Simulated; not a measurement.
# Li2S, r2SCAN: a self-consistent calculation at fixed positions

Program: an electronic-structure code (development build), plane waves with its own PAW datasets. The cell is a known structure type with other elements put in, then strained and with its atoms displaced. It was generated, and needn't be a real material.

## Input

Lengths are in Å, energies in eV and positions fractional. Keys for the starting density, mixing and convergence are left out.

```yaml
crystal:
  lattice:
    - [-0.052303, 2.941231, 2.899468]
    - [2.956677, -0.064333, 2.911497]
    - [2.969493, 2.966077, -0.077149]
  atoms:
    - { symbol: Li, position: [0.237918, 0.243651, 0.248107] }
    - { symbol: Li, position: [0.759253, 0.747732, 0.750317] }
    - { symbol: S, position: [0.006562, 0.975957, 0.008826] }
kpoints:
  mp_grid: { grid: [5, 5, 5], shift: [0.5, 0.5, 0.5] }
magnetization:
  spin_polarized: false
scf:
  occupations: { method: fermi_dirac, width: 0.0365 }
  lower_state_search: "off"
hamiltonian:
  pseudopotentials: { kind: paw }
  xc: r2scan
basis:
  ecutwfc: 500
```

## Result

- Free energy: -1320.4984 eV per cell, -440.1661 eV per atom (its zero depends on the PAW datasets)
- Energy extrapolated to zero smearing: -1320.4984 eV per cell
- Valence electrons: 12
- k-points at the start of the run: 63
- Spin: not polarised

Electrons near each atom are the smooth valence density's integral over a sphere (radii in Å: Li 1.40, S 1.32). The spheres may overlap, only waves up to 11 Å⁻¹ are summed, and the values aren't ionic charges.

| Atom | Electrons |
|---|---|
| Li 1 | 2.69 |
| Li 2 | 2.69 |
| S 3 | 5.37 |

Long-wave Fourier components of the smooth valence density, as its integral over the cell times exp(-iG·r), in electrons:

| h k l | d, Å | Re | Im |
|---|---|---|---|
| 0 0 1 | 3.477 | 3.43 | -0.19 |
| 0 1 0 | 3.456 | 3.39 | 0.52 |
| 1 0 0 | 3.438 | 3.61 | -0.14 |
| 1 1 1 | 3.358 | 2.89 | 0.16 |
| 0 1 1 | 2.989 | -1.00 | 0.14 |
| 1 0 1 | 2.985 | -1.00 | -0.31 |
| 1 1 0 | 2.942 | -1.05 | 0.16 |
| 0 1 -1 | 2.128 | 4.06 | 0.27 |
| 1 -1 0 | 2.126 | 4.06 | -0.24 |
| 1 0 -1 | 2.120 | 4.06 | 0.03 |
| 1 1 2 | 2.098 | 3.96 | 0.14 |
| 1 2 1 | 2.074 | 3.87 | 0.38 |
| 2 1 1 | 2.064 | 3.85 | 0.16 |
| 1 -1 1 | 1.816 | 0.53 | -0.10 |

This state isn't known to be the ground state.
